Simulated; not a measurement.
# Dy4Cu8, PBE: a self-consistent calculation at fixed positions

Program: an electronic-structure code (development build), plane waves with its own PAW datasets. The cell is a known structure type with other elements put in, at an estimated volume. It was generated, and needn't be a real material.

## Input

Lengths are in Å, energies in eV and positions fractional. Keys for the starting density, mixing and convergence are left out.

```yaml
crystal:
  lattice:
    - [3.71822616, 3.71822616, 7.43645232]
    - [-3.71822616, 3.71822616, 0.0]
    - [3.71822616, 3.71822616, 0.0]
  atoms:
    - { symbol: Dy, position: [0.0, 0.0, 0.0], spin: 5.0 }
    - { symbol: Dy, position: [0.5, 0.5, 0.0], spin: -5.0 }
    - { symbol: Dy, position: [0.25, 0.0, 0.25], spin: 5.0 }
    - { symbol: Dy, position: [0.75, 0.5, 0.25], spin: -5.0 }
    - { symbol: Cu, position: [0.125, 0.5, 0.625], spin: 1.0 }
    - { symbol: Cu, position: [0.625, 0.0, 0.625], spin: -1.0 }
    - { symbol: Cu, position: [0.375, 0.75, 0.625], spin: 1.0 }
    - { symbol: Cu, position: [0.875, 0.25, 0.625], spin: -1.0 }
    - { symbol: Cu, position: [0.125, 0.5, 0.125], spin: 1.0 }
    - { symbol: Cu, position: [0.625, 0.0, 0.125], spin: -1.0 }
    - { symbol: Cu, position: [0.375, 0.25, 0.625], spin: 1.0 }
    - { symbol: Cu, position: [0.875, 0.75, 0.625], spin: -1.0 }
kpoints:
  mp_grid: { grid: [3, 4, 4], shift: [0.5, 0.5, 0.0] }
magnetization:
  spin_polarized: true
scf:
  occupations: { method: fermi_dirac, width: 0.1025 }
hamiltonian:
  pseudopotentials: { kind: paw }
  xc: pbe
basis:
  ecutwfc: 420
```

## Result

- Free energy: -95425.2023 eV per cell, -7952.1002 eV per atom (its zero depends on the PAW datasets)
- Energy extrapolated to zero smearing: -95424.8660 eV per cell
- Valence electrons: 232
- k-points at the start of the run: 24 (the crystal's symmetry wasn't imposed)
- Spin: collinear

Electrons near each atom are the smooth valence density's integral over a sphere (radii in Å: Dy 1.40, Cu 1.40). The spheres may overlap, only waves up to 11 Å⁻¹ are summed, and the values aren't ionic charges. The spin moments are the program's own, from other spheres that don't overlap.

| Atom | Electrons | Spin moment, μB |
|---|---|---|
| Dy 1 | 17.93 | 4.64 |
| Dy 2 | 17.93 | -4.64 |
| Dy 3 | 17.93 | 4.64 |
| Dy 4 | 17.93 | -4.64 |
| Cu 5 | 18.52 | -0.01 |
| Cu 6 | 18.52 | 0.01 |
| Cu 7 | 18.52 | 0.00 |
| Cu 8 | 18.52 | 0.00 |
| Cu 9 | 18.52 | 0.00 |
| Cu 10 | 18.52 | 0.00 |
| Cu 11 | 18.52 | 0.00 |
| Cu 12 | 18.52 | 0.00 |

Long-wave Fourier components of the smooth valence density, as the integral over the cell of the density times exp(-iG·r), in electrons:

| h k l | d, Å | Re | Im |
|---|---|---|---|
| 0 0 1 | 4.293 | -15.9 | 15.9 |
| 1 1 0 | 4.293 | -15.9 | 15.9 |
| 1 -1 0 | 4.293 | -15.9 | 15.9 |
| 2 0 1 | 4.293 | -15.9 | -15.9 |
| 0 2 0 | 2.629 | 45.4 | 0.00 |
| 1 1 -1 | 2.629 | 45.4 | 0.00 |
| 1 -1 -1 | 2.629 | 45.4 | 0.00 |
| 2 0 2 | 2.629 | 45.4 | 0.00 |
| 3 1 1 | 2.629 | 45.4 | 0.00 |
| 3 -1 1 | 2.629 | 45.4 | 0.00 |
| 0 2 1 | 2.242 | 54.5 | -54.5 |
| 0 2 -1 | 2.242 | 54.5 | 54.5 |
| 1 1 2 | 2.242 | 54.5 | 54.5 |
| 1 -1 2 | 2.242 | 54.5 | 54.5 |

This state isn't known to be the ground state. An open f shell has many self-consistent states, and a run often ends in a higher one.
